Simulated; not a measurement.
# Fe2Cr4O8, PBE +U: a self-consistent calculation at fixed positions

Program: an electronic-structure code (development build), plane waves with its own PAW datasets. The cell is a known structure type with other elements put in, at an estimated volume. It was generated, and needn't be a real material.

## Input

Lengths are in Å, energies in eV and positions fractional. Keys for the starting density, mixing and convergence are left out.

```yaml
crystal:
  lattice:
    - [0.0, 4.25359189, 4.25359189]
    - [4.25359189, 0.0, 4.25359189]
    - [4.25359189, 4.25359189, 0.0]
  atoms:
    - { symbol: Fe, position: [0.0, 0.0, 0.0], spin: 4.0 }
    - { symbol: Fe, position: [0.25, 0.25, 0.25], spin: -4.0 }
    - { symbol: Cr, position: [0.625, 0.625, 0.625], spin: 3.0 }
    - { symbol: Cr, position: [0.125, 0.625, 0.625], spin: -3.0 }
    - { symbol: Cr, position: [0.625, 0.625, 0.125], spin: 3.0 }
    - { symbol: Cr, position: [0.625, 0.125, 0.625], spin: -3.0 }
    - { symbol: O, position: [0.375, 0.375, 0.375] }
    - { symbol: O, position: [0.375, 0.875, 0.875] }
    - { symbol: O, position: [0.375, 0.375, 0.875] }
    - { symbol: O, position: [0.875, 0.375, 0.875] }
    - { symbol: O, position: [0.875, 0.375, 0.375] }
    - { symbol: O, position: [0.875, 0.875, 0.875] }
    - { symbol: O, position: [0.375, 0.875, 0.375] }
    - { symbol: O, position: [0.875, 0.875, 0.375] }
kpoints:
  mp_grid: { grid: [4, 4, 4], shift: [0.0, 0.0, 0.0] }
magnetization:
  spin_polarized: true
scf:
  occupations: { method: fermi_dirac, width: 0.0228 }
hamiltonian:
  pseudopotentials: { kind: paw }
  xc: pbe
  hubbard:
    projectors: all-electron-ortho-atomic
    sites:
      - { species: Cr, l: d, u_eff: 5.01 }
      - { species: Fe, l: d, u_eff: 4.17 }
basis:
  ecutwfc: 420
```

## Result

- Free energy: -26999.1228 eV per cell, -1928.5088 eV per atom (its zero depends on the PAW datasets)
- Energy extrapolated to zero smearing: -26999.1228 eV per cell
- Valence electrons: 136
- k-points at the start of the run: 36 (the crystal's symmetry wasn't imposed)
- Spin: collinear
- Total spin moment of the cell: about 0.0 μB

Electrons near each atom are the smooth valence density's integral over a sphere (radii in Å: Fe 1.40, Cr 1.40, O 0.95). The spheres may overlap, only waves up to 11 Å⁻¹ are summed, and the values aren't ionic charges. The spin moments are the program's own, from other spheres that don't overlap.

| Atom | Electrons | Spin moment, μB |
|---|---|---|
| Fe 1 | 16.63 | 3.15 |
| Fe 2 | 16.63 | -3.15 |
| Cr 3 | 13.32 | 2.76 |
| Cr 4 | 13.31 | -2.76 |
| Cr 5 | 13.31 | 2.76 |
| Cr 6 | 13.32 | -2.76 |
| O 7 | 5.73 | -0.01 |
| O 8 | 5.73 | 0.01 |
| O 9 | 5.73 | -0.01 |
| O 10 | 5.73 | 0.01 |
| O 11 | 5.74 | -0.07 |
| O 12 | 5.74 | 0.07 |
| O 13 | 5.74 | -0.07 |
| O 14 | 5.74 | 0.07 |

Long-wave Fourier components of the smooth valence density, as its integral over the cell times exp(-iG·r), in electrons:

| h k l | d, Å | Re | Im |
|---|---|---|---|
| 0 0 1 | 4.912 | -2.70 | 2.71 |
| 0 1 0 | 4.912 | -2.71 | 2.70 |
| 1 0 0 | 4.912 | -2.71 | 2.70 |
| 1 1 1 | 4.912 | -2.70 | -2.71 |
| 0 1 1 | 4.254 | -0.03 | 0.00 |
| 1 0 1 | 4.254 | 0.03 | 0.00 |
| 0 1 -1 | 3.008 | 22.6 | -0.01 |
| 1 0 -1 | 3.008 | 22.6 | -0.01 |
| 1 1 2 | 3.008 | 22.7 | 0.00 |
| 1 2 1 | 3.008 | 22.5 | -0.01 |
| 1 -1 0 | 3.008 | 22.7 | 0.00 |
| 2 1 1 | 3.008 | 22.6 | -0.01 |
| 0 1 2 | 2.565 | 22.0 | 22.1 |
| 0 2 1 | 2.565 | 22.0 | 22.1 |

This state isn't known to be the ground state.
